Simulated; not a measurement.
# Cr4O6, a composed functional: a self-consistent calculation at fixed positions

Program: an electronic-structure code (development build), plane waves with its own PAW datasets. The cell is strained, with displaced atoms. It was generated, and needn't be a real material.

## Input

Lengths are in Å, energies in eV and positions fractional. Keys for the starting density, mixing and convergence are left out.

```yaml
crystal:
  lattice:
    - [5.43142675, 0.007309, 0.00943727]
    - [3.12132159, 4.40999089, 0.01927262]
    - [3.12471548, 1.62303545, 4.12287901]
  atoms:
    - { symbol: Cr, position: [0.0850109, 0.10309667, 0.10199801] }
    - { symbol: Cr, position: [0.4036523, 0.38696604, 0.40867543] }
    - { symbol: Cr, position: [0.91446778, 0.91490413, 0.8912317] }
    - { symbol: Cr, position: [0.60510984, 0.59883051, 0.60130709] }
    - { symbol: O, position: [0.68260214, 0.82355573, 0.24826448] }
    - { symbol: O, position: [0.28018957, 0.68938048, 0.79425611] }
    - { symbol: O, position: [0.81157381, 0.23913508, 0.71524004] }
    - { symbol: O, position: [0.29607752, 0.19894136, 0.75162208] }
    - { symbol: O, position: [0.77292427, 0.29645213, 0.18838249] }
    - { symbol: O, position: [0.17832209, 0.77549385, 0.30062392] }
kpoints:
  mp_grid: { grid: [5, 5, 5], shift: [0.5, 0.5, 0.0] }
magnetization:
  spin_polarized: false
scf:
  occupations: { method: fermi_dirac }
  lower_state_search: "off"
hamiltonian:
  pseudopotentials: { kind: paw }
  xc:
    exchange: { pbe: { weight: 1.0, kappa: 1.036, mu: 0.2154 } }
    correlation: pbesol
basis:
  ecutwfc: 420
```

## Result

- Free energy: -16917.2350 eV per cell, -1691.7235 eV per atom (its zero depends on the PAW datasets)
- Energy extrapolated to zero smearing: -16917.1179 eV per cell
- Valence electrons: 92
- k-points at the start of the run: 63
- Spin: not polarised

Electrons near each atom are the smooth valence density's integral over a sphere (radii in Å: Cr 1.40, O 0.95). The spheres may overlap, only waves up to 11 Å⁻¹ are summed, and the values aren't ionic charges.

| Atom | Electrons |
|---|---|
| Cr 1 | 19.98 |
| Cr 2 | 17.56 |
| Cr 3 | 18.61 |
| Cr 4 | 18.80 |
| O 5 | 6.30 |
| O 6 | 6.60 |
| O 7 | 6.79 |
| O 8 | 6.56 |
| O 9 | 6.78 |
| O 10 | 6.49 |

Long-wave Fourier components of the smooth valence density, as its integral over the cell times exp(-iG·r), in electrons:

| h k l | d, Å | Re | Im |
|---|---|---|---|
| 1 1 1 | 4.596 | 3.35 | 0.01 |
| 1 0 0 | 4.124 | 1.53 | 0.44 |
| 0 0 1 | 4.112 | -0.01 | 1.23 |
| 0 1 0 | 4.095 | 2.64 | -2.25 |
| 1 0 1 | 3.654 | 23.2 | -0.47 |
| 0 1 1 | 3.652 | 21.3 | -2.67 |
| 1 1 0 | 3.651 | 23.5 | -1.61 |
| 2 1 1 | 2.698 | -33.4 | -1.22 |
| 1 1 2 | 2.693 | -34.8 | 1.83 |
| 1 2 1 | 2.682 | -34.2 | 0.56 |
| 1 0 -1 | 2.493 | 24.6 | 1.39 |
| 1 -1 0 | 2.486 | 25.0 | 1.57 |
| 0 1 -1 | 2.480 | 24.3 | 0.40 |
| 2 1 2 | 2.326 | -1.05 | -1.50 |

This state isn't known to be the ground state.
